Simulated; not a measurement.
# HoCl6, revPBE0: a self-consistent calculation at fixed positions

Program: an electronic-structure code (development build), plane waves with its own PAW datasets. The system is an isolated atom, molecule or cluster in a periodic box.

## Input

Lengths are in Å, energies in eV and positions fractional. Keys for the starting density, mixing and convergence are left out.

```yaml
crystal:
  lattice:
    - [15.507893, 0.0, 0.0]
    - [0.0, 15.507893, 0.0]
    - [0.0, 0.0, 15.507893]
  atoms:
    - { symbol: Ho, position: [0.5, 0.5, 0.5] }
    - { symbol: Cl, position: [0.673674431, 0.5, 0.5] }
    - { symbol: Cl, position: [0.5, 0.673674431, 0.5] }
    - { symbol: Cl, position: [0.326325569, 0.5, 0.5] }
    - { symbol: Cl, position: [0.5, 0.326325569, 0.5] }
    - { symbol: Cl, position: [0.5, 0.5, 0.673674431] }
    - { symbol: Cl, position: [0.5, 0.5, 0.326325569] }
kpoints:
  mp_grid: { grid: [1, 1, 1], shift: [0, 0, 0] }
magnetization:
  spin_polarized: false
scf:
  occupations: { method: cold, width: 0.0479 }
hamiltonian:
  pseudopotentials: { kind: paw }
  xc: revpbe0
basis:
  ecutwfc: 420
```

## Result

- Free energy: -17817.3864 eV per cell, -2545.3409 eV per atom (its zero depends on the PAW datasets)
- Valence electrons: 63
- Spin: not polarised

Electrons near each atom are the smooth valence density's integral over a sphere (radii in Å: Ho 1.40, Cl 1.28). The spheres may overlap, only waves up to 11 Å⁻¹ are summed, and the values aren't ionic charges.

| Atom | Electrons |
|---|---|
| Ho 1 | 18.60 |
| Cl 2 | 6.03 |
| Cl 3 | 6.03 |
| Cl 4 | 6.03 |
| Cl 5 | 6.03 |
| Cl 6 | 6.03 |
| Cl 7 | 6.03 |

Long-wave Fourier components of the smooth valence density, as its integral over the cell times exp(-iG·r), in electrons:

| h k l | d, Å | Re | Im |
|---|---|---|---|
| 0 0 1 | 15.508 | -54.0 | 0.00 |
| 0 1 0 | 15.508 | -54.0 | 0.00 |
| 1 0 0 | 15.508 | -54.0 | 0.00 |
| 0 1 1 | 10.966 | 45.4 | 0.00 |
| 0 1 -1 | 10.966 | 45.4 | 0.00 |
| 1 0 1 | 10.966 | 45.4 | 0.00 |
| 1 0 -1 | 10.966 | 45.4 | 0.01 |
| 1 1 0 | 10.966 | 45.4 | 0.00 |
| 1 -1 0 | 10.966 | 45.4 | 0.00 |
| 1 1 1 | 8.954 | -37.3 | 0.00 |
| 1 1 -1 | 8.954 | -37.3 | 0.00 |
| 1 -1 1 | 8.954 | -37.3 | 0.00 |
| 1 -1 -1 | 8.954 | -37.3 | 0.00 |
| 0 0 2 | 7.754 | 37.0 | 0.00 |

This state isn't known to be the ground state.
